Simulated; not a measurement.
# Ba2O6NaOs, PBE: a self-consistent calculation at fixed positions

Program: an electronic-structure code (development build), plane waves with its own PAW datasets. The cell matches entry 1535159 of the Crystallography Open Database, at 0.979 times its volume per atom.

## Input

Lengths are in Å, energies in eV and positions fractional. Keys for the starting density, mixing and convergence are left out.

```yaml
crystal:
  lattice:
    - [0.0, 4.114627, 4.114627]
    - [4.114627, 0.0, 4.114627]
    - [4.114627, 4.114627, 0.0]
  atoms:
    - { symbol: Ba, position: [0.25, 0.25, 0.25] }
    - { symbol: Ba, position: [0.75, 0.75, 0.75] }
    - { symbol: O, position: [0.7744, 0.2256, 0.2256] }
    - { symbol: O, position: [0.2256, 0.7744, 0.2256] }
    - { symbol: O, position: [0.2256, 0.7744, 0.7744] }
    - { symbol: O, position: [0.7744, 0.2256, 0.7744] }
    - { symbol: O, position: [0.2256, 0.2256, 0.7744] }
    - { symbol: O, position: [0.7744, 0.7744, 0.2256] }
    - { symbol: Na, position: [0.5, 0.5, 0.5] }
    - { symbol: Os, position: [0.0, 0.0, 0.0] }
kpoints:
  mp_grid: { grid: [4, 4, 4], shift: [0.0, 0.0, 0.0] }
magnetization:
  spin_polarized: false
scf:
  occupations: { method: fermi_dirac }
  lower_state_search: "off"
hamiltonian:
  pseudopotentials: { kind: paw }
  xc: pbe
basis:
  ecutwfc: 420
```

## Result

- Free energy: -28179.8079 eV per cell, -2817.9808 eV per atom (its zero depends on the PAW datasets)
- Energy extrapolated to zero smearing: -28179.7326 eV per cell
- Valence electrons: 81
- k-points at the start of the run: 8
- Spin: not polarised

Electrons near each atom are the smooth valence density's integral over a sphere (radii in Å: Ba 1.40, O 0.95, Na 1.40, Os 1.40). The spheres may overlap, only waves up to 11 Å⁻¹ are summed, and the values aren't ionic charges.

| Atom | Electrons |
|---|---|
| Ba 1 | 7.36 |
| Ba 2 | 7.36 |
| O 3 | 5.73 |
| O 4 | 5.73 |
| O 5 | 5.73 |
| O 6 | 5.73 |
| O 7 | 5.73 |
| O 8 | 5.73 |
| Na 9 | 8.68 |
| Os 10 | 16.51 |

Long-wave Fourier components of the smooth valence density, as its integral over the cell times exp(-iG·r), in electrons:

| h k l | d, Å | Re | Im |
|---|---|---|---|
| 0 0 1 | 4.751 | 9.33 | 0.00 |
| 0 1 0 | 4.751 | 9.33 | 0.00 |
| 1 0 0 | 4.751 | 9.33 | 0.00 |
| 1 1 1 | 4.751 | 9.33 | 0.00 |
| 0 1 1 | 4.115 | 18.9 | 0.00 |
| 1 0 1 | 4.115 | 18.9 | 0.00 |
| 1 1 0 | 4.115 | 18.9 | 0.00 |
| 1 2 1 | 2.909 | 13.5 | 0.00 |
| 2 1 1 | 2.909 | 13.5 | 0.00 |
| 0 1 -1 | 2.909 | 13.5 | 0.00 |
| 1 0 -1 | 2.909 | 13.5 | 0.00 |
| 1 1 2 | 2.909 | 13.5 | 0.00 |
| 1 -1 0 | 2.909 | 13.5 | 0.00 |
| 1 1 -1 | 2.481 | -0.13 | 0.00 |

This state isn't known to be the ground state.
